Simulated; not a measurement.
# SrRh2As2, a composed functional: a self-consistent calculation at fixed positions

Program: an electronic-structure code (development build), plane waves with its own PAW datasets. The cell is a known structure type with other elements put in, at an estimated volume. It was generated, and needn't be a real material.

## Input

Lengths are in Å, energies in eV and positions fractional. Keys for the starting density, mixing and convergence are left out.

```yaml
crystal:
  lattice:
    - [0.0, 3.86763246, 0.0]
    - [3.86763246, 0.0, 0.0]
    - [1.93381673, 1.93381673, -6.46563804]
  atoms:
    - { symbol: Sr, position: [0.0, 0.0, 0.0] }
    - { symbol: Rh, position: [0.75, 0.25, 0.5] }
    - { symbol: Rh, position: [0.25, 0.75, 0.5] }
    - { symbol: As, position: [0.36, 0.36, 0.28] }
    - { symbol: As, position: [0.64, 0.64, 0.72] }
kpoints:
  mp_grid: { grid: [5, 5, 3], shift: [0.0, 0.0, 0.5] }
magnetization:
  spin_polarized: false
scf:
  occupations: { method: fermi_dirac }
  lower_state_search: "off"
hamiltonian:
  pseudopotentials: { kind: paw }
  xc: { exchange: rpbe, correlation: lyp }
basis:
  ecutwfc: 420
```

## Result

- Free energy: -26091.8625 eV per cell, -5218.3725 eV per atom (its zero depends on the PAW datasets)
- Energy extrapolated to zero smearing: -26091.8208 eV per cell
- Valence electrons: 74
- k-points at the start of the run: 24
- Spin: not polarised

Electrons near each atom are the smooth valence density's integral over a sphere (radii in Å: Sr 1.40, Rh 1.40, As 1.40). The spheres may overlap, only waves up to 11 Å⁻¹ are summed, and the values aren't ionic charges.

| Atom | Electrons |
|---|---|
| Sr 1 | 8.07 |
| Rh 2 | 16.66 |
| Rh 3 | 16.66 |
| As 4 | 14.58 |
| As 5 | 14.58 |

Long-wave Fourier components of the smooth valence density, as its integral over the cell times exp(-iG·r), in electrons:

| h k l | d, Å | Re | Im |
|---|---|---|---|
| 0 0 1 | 6.466 | -27.5 | 0.00 |
| 0 1 1 | 3.705 | -8.80 | 0.00 |
| 1 0 1 | 3.705 | -8.80 | 0.00 |
| 0 1 0 | 3.705 | -8.80 | 0.00 |
| 1 0 0 | 3.705 | -8.80 | 0.00 |
| 0 0 2 | 3.233 | 8.01 | 0.00 |
| 1 0 2 | 2.879 | 21.5 | 0.00 |
| 0 1 2 | 2.879 | 21.5 | 0.00 |
| 0 1 -1 | 2.879 | 21.5 | 0.00 |
| 1 0 -1 | 2.879 | 21.5 | 0.00 |
| 1 1 1 | 2.735 | 3.26 | 0.00 |
| 1 -1 0 | 2.735 | 3.26 | 0.00 |
| 1 1 2 | 2.519 | 18.5 | 0.00 |
| 1 -1 1 | 2.519 | 18.5 | 0.00 |

This state isn't known to be the ground state.
